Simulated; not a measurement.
# Ti4C2S2, a composed functional: a self-consistent calculation at fixed positions

Program: an electronic-structure code (development build), plane waves with its own PAW datasets. The cell is strained, with displaced atoms. It was generated, and needn't be a real material.

## Input

Lengths are in Å, energies in eV and positions fractional. Keys for the starting density, mixing and convergence are left out.

```yaml
crystal:
  lattice:
    - [1.64955, 2.716638, 0.036503]
    - [-1.588763, 2.681543, 0.043823]
    - [-0.02554, 0.161813, 11.074691]
  atoms:
    - { symbol: Ti, position: [0.384324, 0.238579, 0.08986] }
    - { symbol: Ti, position: [0.653086, 0.686102, 0.596036] }
    - { symbol: Ti, position: [0.285444, 0.389766, 0.390974] }
    - { symbol: Ti, position: [0.744556, 0.625668, 0.905773] }
    - { symbol: C, position: [0.94618, 0.009637, 0.995134] }
    - { symbol: C, position: [0.958955, 0.030116, 0.5117] }
    - { symbol: S, position: [0.623256, 0.722637, 0.227474] }
    - { symbol: S, position: [0.279255, 0.32144, 0.745121] }
kpoints:
  mp_grid: { grid: [6, 7, 2], shift: [0.5, 0.0, 0.0] }
magnetization:
  spin_polarized: false
scf:
  occupations: { method: fermi_dirac }
  lower_state_search: "off"
hamiltonian:
  pseudopotentials: { kind: paw }
  xc: { exchange: rpw86, correlation: lda }
total_charge: -2
basis:
  ecutwfc: 420
```

## Result

- Free energy: -12534.5607 eV per cell, -1566.8201 eV per atom (its zero depends on the PAW datasets)
- Energy extrapolated to zero smearing: -12534.4942 eV per cell
- Valence electrons: 70
- k-points at the start of the run: 42
- Spin: not polarised

Electrons near each atom are the smooth valence density's integral over a sphere (radii in Å: Ti 1.40, C 1.06, S 1.32). The spheres may overlap, only waves up to 11 Å⁻¹ are summed, and the values aren't ionic charges.

| Atom | Electrons |
|---|---|
| Ti 1 | 12.22 |
| Ti 2 | 11.89 |
| Ti 3 | 11.39 |
| Ti 4 | 12.00 |
| C 5 | 4.37 |
| C 6 | 4.16 |
| S 7 | 6.06 |
| S 8 | 5.94 |

Long-wave Fourier components of the smooth valence density, as its integral over the cell times exp(-iG·r), in electrons:

| h k l | d, Å | Re | Im |
|---|---|---|---|
| 0 0 1 | 11.071 | 1.52 | -0.03 |
| 0 0 2 | 5.535 | 11.7 | -1.23 |
| 0 0 3 | 3.690 | 2.15 | 1.22 |
| 1 0 0 | 2.804 | -8.75 | 1.97 |
| 0 0 4 | 2.768 | -12.0 | -1.17 |
| 0 1 0 | 2.749 | -9.19 | -0.41 |
| 1 0 1 | 2.725 | -10.3 | 5.72 |
| 1 0 -1 | 2.711 | 9.42 | 0.01 |
| 1 1 0 | 2.698 | -14.9 | 0.35 |
| 0 1 1 | 2.680 | -5.56 | -4.42 |
| 0 1 -1 | 2.656 | 10.9 | -1.32 |
| 1 1 1 | 2.639 | 6.25 | -0.27 |
| 1 1 -1 | 2.603 | -11.7 | 0.53 |
| 1 0 2 | 2.512 | 3.41 | 9.53 |

This state isn't known to be the ground state.
